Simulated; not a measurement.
# Mg3Sb2, r2SCAN: a self-consistent calculation at fixed positions

Program: an electronic-structure code (development build), plane waves with its own PAW datasets. The cell is disordered. It was generated, and needn't be a real material.

## Input

Lengths are in Å, energies in eV and positions fractional. Keys for the starting density, mixing and convergence are left out.

```yaml
crystal:
  lattice:
    - [4.536297, -0.776698, -0.022823]
    - [0.797175, 5.938793, -0.032432]
    - [-0.731644, 0.141656, 5.272858]
  atoms:
    - { symbol: Mg, position: [0.638636, 0.573618, 0.387899] }
    - { symbol: Sb, position: [0.193169, 0.833598, 0.600968] }
    - { symbol: Sb, position: [0.089422, 0.284867, 0.224037] }
    - { symbol: Mg, position: [0.539121, 0.97831, 0.110272] }
    - { symbol: Mg, position: [0.732097, 0.158045, 0.653725] }
kpoints:
  mp_grid: { grid: [4, 3, 4], shift: [0.0, 0.0, 0.0] }
magnetization:
  spin_polarized: false
scf:
  occupations: { method: methfessel_paxton, width: 0.0457 }
  lower_state_search: "off"
hamiltonian:
  pseudopotentials: { kind: paw }
  xc: r2scan
basis:
  ecutwfc: 500
```

## Result

- Free energy: -18777.0388 eV per cell, -3755.4078 eV per atom (its zero depends on the PAW datasets)
- Energy extrapolated to zero smearing: -18777.0385 eV per cell
- Valence electrons: 60
- k-points at the start of the run: 26
- Spin: not polarised

Electrons near each atom are the smooth valence density's integral over a sphere (radii in Å: Mg 1.40, Sb 1.40). The spheres may overlap, only waves up to 11 Å⁻¹ are summed, and the values aren't ionic charges.

| Atom | Electrons |
|---|---|
| Mg 1 | 8.84 |
| Sb 2 | 13.07 |
| Sb 3 | 13.08 |
| Mg 4 | 8.83 |
| Mg 5 | 8.81 |

Long-wave Fourier components of the smooth valence density, as its integral over the cell times exp(-iG·r), in electrons:

| h k l | d, Å | Re | Im |
|---|---|---|---|
| 0 1 0 | 5.988 | 9.31 | -3.66 |
| 0 0 1 | 5.269 | -12.8 | -8.84 |
| 1 0 0 | 4.551 | -0.30 | -0.63 |
| 0 1 -1 | 3.961 | 11.8 | -16.0 |
| 0 1 1 | 3.951 | -3.44 | 1.29 |
| 1 0 -1 | 3.721 | -2.01 | -1.14 |
| 1 -1 0 | 3.688 | -10.0 | 5.04 |
| 1 1 0 | 3.562 | 2.93 | -10.6 |
| 1 0 1 | 3.221 | -3.59 | 0.22 |
| 1 -1 -1 | 3.200 | -11.4 | 21.5 |
| 1 1 -1 | 3.122 | -4.94 | -16.2 |
| 0 2 0 | 2.994 | -4.23 | 1.26 |
| 1 -1 1 | 2.869 | 7.74 | -2.20 |
| 1 1 1 | 2.805 | -29.4 | 21.6 |

This state isn't known to be the ground state.
